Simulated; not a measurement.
# O6H6Y2, r2SCAN: a self-consistent calculation at fixed positions

Program: an electronic-structure code (development build), plane waves with its own PAW datasets. The cell is a slab in vacuum. It was generated, and needn't be a real material.

## Input

Lengths are in Å, energies in eV and positions fractional. Keys for the starting density, mixing and convergence are left out.

```yaml
crystal:
  lattice:
    - [5.974551, 0.0, 0.0]
    - [2.936903, -5.120549, 0.0]
    - [0.0, 0.0, 15.818884]
  atoms:
    - { symbol: O, position: [0.335239, 0.050384, 0.062705] }
    - { symbol: O, position: [0.445754, 0.613469, 0.171018] }
    - { symbol: O, position: [0.10041, 0.575767, 0.057689] }
    - { symbol: O, position: [0.747601, 0.854159, 0.168633] }
    - { symbol: O, position: [0.614441, 0.288395, 0.063031] }
    - { symbol: O, position: [0.972443, 0.329027, 0.177912] }
    - { symbol: H, position: [0.162023, 0.095082, 0.056473] }
    - { symbol: H, position: [0.294899, 0.790573, 0.172986] }
    - { symbol: H, position: [0.125891, 0.733481, 0.050965] }
    - { symbol: H, position: [0.897083, 0.821181, 0.172756] }
    - { symbol: H, position: [0.757404, 0.118521, 0.056469] }
    - { symbol: H, position: [0.92774, 0.189117, 0.165798] }
    - { symbol: "Y", position: [0.690319, 0.647913, 0.052685] }
    - { symbol: "Y", position: [0.373656, 0.268002, 0.167429] }
kpoints:
  mp_grid: { grid: [4, 4, 1], shift: [0.5, 0.5, 0.0] }
magnetization:
  spin_polarized: false
scf:
  occupations: { method: fermi_dirac }
  lower_state_search: "off"
hamiltonian:
  pseudopotentials: { kind: paw }
  xc: r2scan
basis:
  ecutwfc: 500
```

## Result

- Free energy: -11233.6649 eV per cell, -802.4046 eV per atom (its zero depends on the PAW datasets)
- Energy extrapolated to zero smearing: -11233.6649 eV per cell
- Valence electrons: 64
- k-points at the start of the run: 8
- Spin: not polarised

Electrons near each atom are the smooth valence density's integral over a sphere (radii in Å: O 0.95, H 0.66, Y 1.40). The spheres may overlap, only waves up to 11 Å⁻¹ are summed, and the values aren't ionic charges.

| Atom | Electrons |
|---|---|
| O 1 | 5.94 |
| O 2 | 5.84 |
| O 3 | 5.81 |
| O 4 | 6.03 |
| O 5 | 5.90 |
| O 6 | 5.81 |
| H 7 | 1.14 |
| H 8 | 1.03 |
| H 9 | 0.94 |
| H 10 | 1.56 |
| H 11 | 1.13 |
| H 12 | 0.98 |
| Y 13 | 8.79 |
| Y 14 | 8.95 |

Long-wave Fourier components of the smooth valence density, as its integral over the cell times exp(-iG·r), in electrons:

| h k l | d, Å | Re | Im |
|---|---|---|---|
| 0 0 1 | 15.819 | 44.3 | -38.8 |
| 0 0 2 | 7.909 | 5.95 | -44.9 |
| 0 0 3 | 5.273 | -14.8 | -22.2 |
| 1 0 0 | 5.183 | -8.98 | 1.65 |
| 1 1 0 | 5.138 | -10.4 | 0.18 |
| 0 1 0 | 5.120 | -8.43 | -2.51 |
| 1 0 1 | 4.925 | -6.35 | 7.03 |
| 1 0 -1 | 4.925 | -6.77 | -3.64 |
| 1 1 1 | 4.887 | -6.69 | 5.87 |
| 1 1 -1 | 4.887 | -8.19 | -6.20 |
| 0 1 1 | 4.872 | -9.11 | 4.23 |
| 0 1 -1 | 4.872 | -2.84 | -5.19 |
| 1 0 2 | 4.335 | -0.83 | 8.52 |
| 1 0 -2 | 4.335 | -2.01 | -5.16 |

This state isn't known to be the ground state.
